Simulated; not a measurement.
# Dy2C4Ni2, PBE: a self-consistent calculation at fixed positions

Program: an electronic-structure code (development build), plane waves with its own PAW datasets. The cell matches entry 1540777 of the Crystallography Open Database, at 1.006 times its volume per atom.

## Input

Lengths are in Å, energies in eV and positions fractional. Keys for the starting density, mixing and convergence are left out.

```yaml
crystal:
  lattice:
    - [-3.55964993, 2.24983505, 3.01548047]
    - [0.0, -2.24983505, 3.01548047]
    - [-3.55964993, -2.24983505, -3.01548047]
  atoms:
    - { symbol: Dy, position: [0.0, 0.0, 0.0] }
    - { symbol: Dy, position: [0.5, 0.0, 0.5] }
    - { symbol: C, position: [0.4765, 0.145, 0.0235] }
    - { symbol: C, position: [0.9765, 0.145, 0.5235] }
    - { symbol: C, position: [0.3225, 0.453, 0.1775] }
    - { symbol: C, position: [0.8225, 0.453, 0.6775] }
    - { symbol: Ni, position: [0.061, 0.622, 0.439] }
    - { symbol: Ni, position: [0.561, 0.622, 0.939] }
kpoints:
  mp_grid: { grid: [4, 5, 4], shift: [0.0, 0.5, 0.0] }
magnetization:
  spin_polarized: true
scf:
  occupations: { method: fermi_dirac }
hamiltonian:
  pseudopotentials: { kind: paw }
  xc: pbe
basis:
  ecutwfc: 420
```

## Result

- Free energy: -33896.3266 eV per cell, -4237.0408 eV per atom (its zero depends on the PAW datasets)
- Energy extrapolated to zero smearing: -33896.1581 eV per cell
- Valence electrons: 92
- k-points at the start of the run: 42 (the crystal's symmetry wasn't imposed)
- Spin: collinear
- Total spin moment of the cell: about 9.4 μB

Electrons near each atom are the smooth valence density's integral over a sphere (radii in Å: Dy 1.40, C 1.06, Ni 1.38). The spheres may overlap, only waves up to 11 Å⁻¹ are summed, and the values aren't ionic charges. The spin moments are the program's own, from other spheres that don't overlap.

| Atom | Electrons | Spin moment, μB |
|---|---|---|
| Dy 1 | 17.90 | 4.67 |
| Dy 2 | 17.90 | 4.67 |
| C 3 | 4.22 | -0.01 |
| C 4 | 4.22 | -0.01 |
| C 5 | 4.22 | -0.01 |
| C 6 | 4.22 | -0.01 |
| Ni 7 | 18.49 | 0.02 |
| Ni 8 | 18.49 | 0.02 |

Long-wave Fourier components of the smooth valence density, as its integral over the cell times exp(-iG·r), in electrons:

| h k l | d, Å | Re | Im |
|---|---|---|---|
| 0 1 0 | 3.607 | 5.29 | 14.5 |
| 1 0 -1 | 3.607 | 5.28 | 14.5 |
| 1 0 1 | 3.560 | -12.0 | 0.00 |
| 1 1 -1 | 3.015 | 18.5 | -21.9 |
| 0 0 2 | 2.533 | 41.1 | 13.1 |
| 1 1 1 | 2.533 | 41.1 | -13.1 |
| 1 -1 1 | 2.533 | 41.1 | 13.1 |
| 2 0 0 | 2.533 | 41.1 | -13.1 |
| 0 1 -2 | 2.301 | 24.5 | 19.5 |
| 2 1 0 | 2.301 | 24.5 | 19.5 |
| 1 -1 -1 | 2.250 | 40.1 | 0.00 |
| 0 1 2 | 1.902 | -2.28 | 0.00 |
| 2 -1 0 | 1.902 | -2.28 | 0.00 |
| 1 2 -1 | 1.835 | 29.9 | 15.8 |

This state isn't known to be the ground state. An open f shell has many self-consistent states, and a run often ends in a higher one.
